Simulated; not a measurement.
# N2, r2SCAN: a self-consistent calculation at fixed positions

Program: an electronic-structure code (development build), plane waves with its own PAW datasets. The system is an isolated atom, molecule or cluster in a periodic box.

## Input

Lengths are in Å, energies in eV and positions fractional. Keys for the starting density, mixing and convergence are left out.

```yaml
crystal:
  lattice:
    - [12.331859, 0.0, 0.0]
    - [0.0, 9.732319, 0.0]
    - [0.0, 0.0, 10.229968]
  atoms:
    - { symbol: "N", position: [0.26129, 0.696969, 0.510391] }
    - { symbol: "N", position: [0.117973, 0.761539, 0.507359] }
kpoints:
  mp_grid: { grid: [1, 1, 1], shift: [0.0, 0.0, 0.0] }
magnetization:
  spin_polarized: false
scf:
  occupations: { method: fermi_dirac }
  lower_state_search: "off"
hamiltonian:
  pseudopotentials: { kind: paw }
  xc: r2scan
basis:
  ecutwfc: 500
```

## Result

- Free energy: -759.1772 eV per cell, -379.5886 eV per atom (its zero depends on the PAW datasets)
- Energy extrapolated to zero smearing: -759.1770 eV per cell
- Valence electrons: 10
- k-points at the start of the run: 1
- Spin: not polarised

Electrons near each atom are the smooth valence density's integral over a sphere (radii in Å: N 1.02). The spheres may overlap, only waves up to 11 Å⁻¹ are summed, and the values aren't ionic charges.

| Atom | Electrons |
|---|---|
| N 1 | 4.05 |
| N 2 | 4.05 |

Long-wave Fourier components of the smooth valence density, as its integral over the cell times exp(-iG·r), in electrons:

| h k l | d, Å | Re | Im |
|---|---|---|---|
| 1 0 0 | 12.332 | 3.24 | -8.13 |
| 0 0 1 | 10.230 | -9.55 | 0.53 |
| 0 1 0 | 9.732 | -1.21 | 9.25 |
| 1 0 1 | 7.873 | -2.65 | 7.90 |
| 1 0 -1 | 7.873 | -3.54 | 7.63 |
| 1 1 0 | 7.640 | 7.82 | 4.37 |
| 1 -1 0 | 7.640 | -7.14 | -1.82 |
| 0 1 1 | 7.051 | 0.67 | -8.92 |
| 0 1 -1 | 7.051 | 1.65 | -8.76 |
| 2 0 0 | 6.166 | -4.04 | -3.82 |
| 1 1 1 | 6.121 | -7.69 | -3.75 |
| 1 1 -1 | 6.121 | -7.26 | -4.61 |
| 1 -1 1 | 6.121 | 6.87 | 1.34 |
| 1 -1 -1 | 6.121 | 6.77 | 2.13 |

This state isn't known to be the ground state.
